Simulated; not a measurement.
# Mn3Rh3As3, r2SCAN: a self-consistent calculation at fixed positions

Program: an electronic-structure code (development build), plane waves with its own PAW datasets. The cell is a known structure type with other elements put in, at an estimated volume. It was generated, and needn't be a real material.

## Input

Lengths are in Å, energies in eV and positions fractional. Keys for the starting density, mixing and convergence are left out.

```yaml
crystal:
  lattice:
    - [6.474418, 0.0, 0.0]
    - [-3.237209, 5.607012, 0.0]
    - [0.0, 0.0, 3.591213]
  atoms:
    - { symbol: Mn, position: [0.594, 0.0, 0.5] }
    - { symbol: Mn, position: [0.406, 0.406, 0.5] }
    - { symbol: Mn, position: [0.0, 0.594, 0.5] }
    - { symbol: Rh, position: [0.257, 0.0, 0.0] }
    - { symbol: Rh, position: [0.743, 0.743, 0.0] }
    - { symbol: Rh, position: [0.0, 0.257, 0.0] }
    - { symbol: As, position: [0.0, 0.0, 0.5] }
    - { symbol: As, position: [0.3333, 0.6667, 0.0] }
    - { symbol: As, position: [0.6667, 0.3333, 0.0] }
kpoints:
  mp_grid: { grid: [3, 3, 5], shift: [0.0, 0.0, 0.5] }
magnetization:
  spin_polarized: false
scf:
  occupations: { method: fermi_dirac }
  lower_state_search: "off"
hamiltonian:
  pseudopotentials: { kind: paw }
  xc: r2scan
basis:
  ecutwfc: 500
```

## Result

- Free energy: -45549.7302 eV per cell, -5061.0811 eV per atom (its zero depends on the PAW datasets)
- Energy extrapolated to zero smearing: -45549.4806 eV per cell
- Valence electrons: 141
- k-points at the start of the run: 12
- Spin: not polarised

Electrons near each atom are the smooth valence density's integral over a sphere (radii in Å: Mn 1.40, Rh 1.40, As 1.40). The spheres may overlap, only waves up to 11 Å⁻¹ are summed, and the values aren't ionic charges.

| Atom | Electrons |
|---|---|
| Mn 1 | 14.35 |
| Mn 2 | 14.35 |
| Mn 3 | 14.35 |
| Rh 4 | 16.56 |
| Rh 5 | 16.56 |
| Rh 6 | 16.56 |
| As 7 | 14.75 |
| As 8 | 14.49 |
| As 9 | 14.49 |

Long-wave Fourier components of the smooth valence density, as its integral over the cell times exp(-iG·r), in electrons:

| h k l | d, Å | Re | Im |
|---|---|---|---|
| 1 0 0 | 5.607 | 4.64 | 0.00 |
| 0 1 0 | 5.607 | 4.64 | 0.00 |
| 1 -1 0 | 5.607 | 4.63 | 0.00 |
| 0 0 1 | 3.591 | 13.4 | 0.00 |
| 1 1 0 | 3.237 | 5.17 | -1.60 |
| 2 -1 0 | 3.237 | 5.17 | 1.60 |
| 1 -2 0 | 3.237 | 5.17 | -1.60 |
| 0 1 1 | 3.024 | -3.44 | 0.00 |
| 0 1 -1 | 3.024 | -3.44 | 0.00 |
| 1 0 1 | 3.024 | -3.44 | 0.00 |
| 1 0 -1 | 3.024 | -3.44 | 0.00 |
| 1 -1 1 | 3.024 | -3.45 | 0.00 |
| 1 -1 -1 | 3.024 | -3.45 | 0.00 |
| 2 0 0 | 2.804 | 7.41 | 0.00 |

This state isn't known to be the ground state.
